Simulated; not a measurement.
# Cd4Bi4Sb4, a composed functional: a self-consistent calculation at fixed positions

Program: an electronic-structure code (development build), plane waves with its own PAW datasets. The cell is a known structure type with other elements put in, then strained and with its atoms displaced. It was generated, and needn't be a real material.

## Input

Lengths are in Å, energies in eV and positions fractional. Keys for the starting density, mixing and convergence are left out.

```yaml
crystal:
  lattice:
    - [8.374181, -0.06359, -0.245637]
    - [-0.037989, 4.658095, 0.034186]
    - [-0.25576, 0.059582, 8.057452]
  atoms:
    - { symbol: Cd, position: [0.838761, 0.753329, 0.409622] }
    - { symbol: Cd, position: [0.659337, 0.259814, 0.917558] }
    - { symbol: Cd, position: [0.339998, 0.758988, 0.08821] }
    - { symbol: Cd, position: [0.169798, 0.239082, 0.581132] }
    - { symbol: Bi, position: [0.502198, 0.717074, 0.67366] }
    - { symbol: Bi, position: [0.015112, 0.244522, 0.178063] }
    - { symbol: Bi, position: [0.991906, 0.737452, 0.82657] }
    - { symbol: Bi, position: [0.509421, 0.252446, 0.328363] }
    - { symbol: Sb, position: [0.698511, 0.73958, 0.106553] }
    - { symbol: Sb, position: [0.799071, 0.247609, 0.597894] }
    - { symbol: Sb, position: [0.199151, 0.755786, 0.397509] }
    - { symbol: Sb, position: [0.306943, 0.244102, 0.905557] }
kpoints:
  mp_grid: { grid: [2, 4, 3], shift: [0.0, 0.5, 0.0] }
magnetization:
  spin_polarized: false
scf:
  occupations: { method: fermi_dirac, width: 0.0847 }
  lower_state_search: "off"
hamiltonian:
  pseudopotentials: { kind: paw }
  xc: { exchange: { rpw86: 0.59, pbe: 0.41 }, correlation: lda }
basis:
  ecutwfc: 420
```

## Result

- Free energy: -109811.8267 eV per cell, -9150.9856 eV per atom (its zero depends on the PAW datasets)
- Energy extrapolated to zero smearing: -109811.7235 eV per cell
- Valence electrons: 200
- k-points at the start of the run: 12
- Spin: not polarised

Electrons near each atom are the smooth valence density's integral over a sphere (radii in Å: Cd 1.40, Bi 1.40, Sb 1.40). The spheres may overlap, only waves up to 11 Å⁻¹ are summed, and the values aren't ionic charges.

| Atom | Electrons |
|---|---|
| Cd 1 | 18.91 |
| Cd 2 | 18.87 |
| Cd 3 | 18.89 |
| Cd 4 | 18.86 |
| Bi 5 | 12.81 |
| Bi 6 | 12.81 |
| Bi 7 | 12.79 |
| Bi 8 | 12.82 |
| Sb 9 | 13.24 |
| Sb 10 | 13.20 |
| Sb 11 | 13.22 |
| Sb 12 | 13.22 |

Long-wave Fourier components of the smooth valence density, as its integral over the cell times exp(-iG·r), in electrons:

| h k l | d, Å | Re | Im |
|---|---|---|---|
| 1 0 0 | 8.361 | -1.94 | 0.05 |
| 0 0 1 | 8.046 | -0.44 | -2.78 |
| 1 0 -1 | 5.982 | -21.7 | 0.78 |
| 1 0 1 | 5.629 | -23.1 | -1.15 |
| 0 1 0 | 4.657 | -1.28 | -0.24 |
| 2 0 0 | 4.181 | -22.9 | -1.26 |
| 1 -1 0 | 4.095 | 4.25 | -5.15 |
| 0 1 1 | 4.056 | 20.8 | -2.52 |
| 1 1 0 | 4.043 | 1.41 | -2.15 |
| 0 0 2 | 4.023 | 19.7 | 0.51 |
| 0 1 -1 | 4.006 | -23.1 | 3.12 |
| 2 0 -1 | 3.806 | -7.71 | -0.36 |
| 1 0 -2 | 3.715 | 8.30 | -3.18 |
| 1 -1 -1 | 3.713 | -14.9 | -2.43 |

This state isn't known to be the ground state.
